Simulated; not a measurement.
# In4Na8Zn2, a composed functional: a self-consistent calculation at fixed positions

Program: an electronic-structure code (development build), plane waves with its own PAW datasets. The cell is a known structure type with other elements put in, at an estimated volume. It was generated, and needn't be a real material.

## Input

Lengths are in Å, energies in eV and positions fractional. Keys for the starting density, mixing and convergence are left out.

```yaml
crystal:
  lattice:
    - [0.0, 5.129692, 5.129692]
    - [5.129692, 0.0, 5.129692]
    - [5.129692, 5.129692, 0.0]
  atoms:
    - { symbol: In, position: [0.625, 0.625, 0.625] }
    - { symbol: In, position: [0.125, 0.625, 0.625] }
    - { symbol: In, position: [0.625, 0.625, 0.125] }
    - { symbol: In, position: [0.625, 0.125, 0.625] }
    - { symbol: Na, position: [0.865, 0.865, 0.865] }
    - { symbol: Na, position: [0.845, 0.385, 0.385] }
    - { symbol: Na, position: [0.865, 0.865, 0.405] }
    - { symbol: Na, position: [0.385, 0.845, 0.385] }
    - { symbol: Na, position: [0.405, 0.865, 0.865] }
    - { symbol: Na, position: [0.385, 0.385, 0.385] }
    - { symbol: Na, position: [0.865, 0.405, 0.865] }
    - { symbol: Na, position: [0.385, 0.385, 0.845] }
    - { symbol: Zn, position: [0.0, 0.0, 0.0] }
    - { symbol: Zn, position: [0.25, 0.25, 0.25] }
kpoints:
  mp_grid: { grid: [3, 3, 3], shift: [0.0, 0.0, 0.0] }
magnetization:
  spin_polarized: false
scf:
  occupations: { method: fermi_dirac }
  lower_state_search: "off"
hamiltonian:
  pseudopotentials: { kind: paw }
  xc: { exchange: { pbe: 0.11, rpbe: 0.89 }, correlation: pbesol }
basis:
  ecutwfc: 420
```

## Result

- Free energy: -41022.9352 eV per cell, -2930.2097 eV per atom (its zero depends on the PAW datasets)
- Energy extrapolated to zero smearing: -41022.9055 eV per cell
- Valence electrons: 148
- k-points at the start of the run: 4
- Spin: not polarised

Electrons near each atom are the smooth valence density's integral over a sphere (radii in Å: In 1.40, Na 1.40, Zn 1.40). The spheres may overlap, only waves up to 11 Å⁻¹ are summed, and the values aren't ionic charges.

| Atom | Electrons |
|---|---|
| In 1 | 11.80 |
| In 2 | 11.80 |
| In 3 | 11.80 |
| In 4 | 11.80 |
| Na 5 | 8.87 |
| Na 6 | 8.87 |
| Na 7 | 8.87 |
| Na 8 | 8.87 |
| Na 9 | 8.87 |
| Na 10 | 8.87 |
| Na 11 | 8.87 |
| Na 12 | 8.87 |
| Zn 13 | 11.15 |
| Zn 14 | 11.15 |

Long-wave Fourier components of the smooth valence density, as its integral over the cell times exp(-iG·r), in electrons:

| h k l | d, Å | Re | Im |
|---|---|---|---|
| 0 0 1 | 5.923 | -9.24 | 9.24 |
| 0 1 0 | 5.923 | -9.24 | 9.24 |
| 1 0 0 | 5.923 | -9.24 | 9.24 |
| 1 1 1 | 5.923 | -9.24 | -9.24 |
| 0 1 -1 | 3.627 | 19.4 | 0.00 |
| 1 0 -1 | 3.627 | 19.4 | 0.00 |
| 1 1 2 | 3.627 | 19.4 | 0.00 |
| 1 2 1 | 3.627 | 19.4 | 0.00 |
| 1 -1 0 | 3.627 | 19.4 | 0.00 |
| 2 1 1 | 3.627 | 19.4 | 0.00 |
| 0 1 2 | 3.093 | 18.3 | 18.3 |
| 0 2 1 | 3.093 | 18.3 | 18.3 |
| 1 0 2 | 3.093 | 18.3 | 18.3 |
| 1 1 -1 | 3.093 | 18.3 | -18.3 |

This state isn't known to be the ground state.
